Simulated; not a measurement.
# Cr2CaS2, r2SCAN: a self-consistent calculation at fixed positions

Program: an electronic-structure code (development build), plane waves with its own PAW datasets. The cell is a known structure type with other elements put in, at an estimated volume. It was generated, and needn't be a real material.

## Input

Lengths are in Å, energies in eV and positions fractional. Keys for the starting density, mixing and convergence are left out.

```yaml
crystal:
  lattice:
    - [1.94660241, 3.37161481, 0.0]
    - [-1.94660241, 3.37161481, 0.0]
    - [0.0, 0.0, 6.44552793]
  atoms:
    - { symbol: Cr, position: [0.3333, 0.3334, 0.37649] }
    - { symbol: Cr, position: [0.6667, 0.6666, 0.62351] }
    - { symbol: Ca, position: [0.0, 0.0, 0.0] }
    - { symbol: S, position: [0.3333, 0.3334, 0.7463] }
    - { symbol: S, position: [0.6667, 0.6666, 0.2537] }
kpoints:
  mp_grid: { grid: [5, 5, 3], shift: [0.0, 0.0, 0.0] }
magnetization:
  spin_polarized: false
scf:
  occupations: { method: fermi_dirac, width: 0.0958 }
  lower_state_search: "off"
hamiltonian:
  pseudopotentials: { kind: paw }
  xc: r2scan
basis:
  ecutwfc: 500
```

## Result

- Free energy: -10401.4539 eV per cell, -2080.2908 eV per atom (its zero depends on the PAW datasets)
- Energy extrapolated to zero smearing: -10401.3551 eV per cell
- Valence electrons: 50
- k-points at the start of the run: 24
- Spin: not polarised

Electrons near each atom are the smooth valence density's integral over a sphere (radii in Å: Cr 1.40, Ca 1.40, S 1.32). The spheres may overlap, only waves up to 11 Å⁻¹ are summed, and the values aren't ionic charges.

| Atom | Electrons |
|---|---|
| Cr 1 | 13.52 |
| Cr 2 | 13.52 |
| Ca 3 | 8.60 |
| S 4 | 5.63 |
| S 5 | 5.63 |

Long-wave Fourier components of the smooth valence density, as its integral over the cell times exp(-iG·r), in electrons:

| h k l | d, Å | Re | Im |
|---|---|---|---|
| 0 0 1 | 6.446 | -9.81 | 0.00 |
| 1 1 0 | 3.372 | -7.07 | 0.00 |
| 1 0 0 | 3.372 | -7.07 | 0.00 |
| 0 1 0 | 3.372 | -7.08 | 0.00 |
| 0 0 2 | 3.223 | 0.51 | 0.00 |
| 1 0 1 | 2.988 | 5.43 | 0.00 |
| 1 0 -1 | 2.988 | 19.2 | 0.00 |
| 1 1 1 | 2.988 | 19.2 | 0.00 |
| 1 1 -1 | 2.988 | 5.43 | 0.00 |
| 0 1 1 | 2.988 | 5.44 | 0.00 |
| 0 1 -1 | 2.988 | 19.2 | 0.00 |
| 1 1 2 | 2.330 | -7.51 | 0.00 |
| 1 1 -2 | 2.330 | 18.9 | 0.00 |
| 1 0 2 | 2.330 | 18.9 | 0.00 |

This state isn't known to be the ground state.
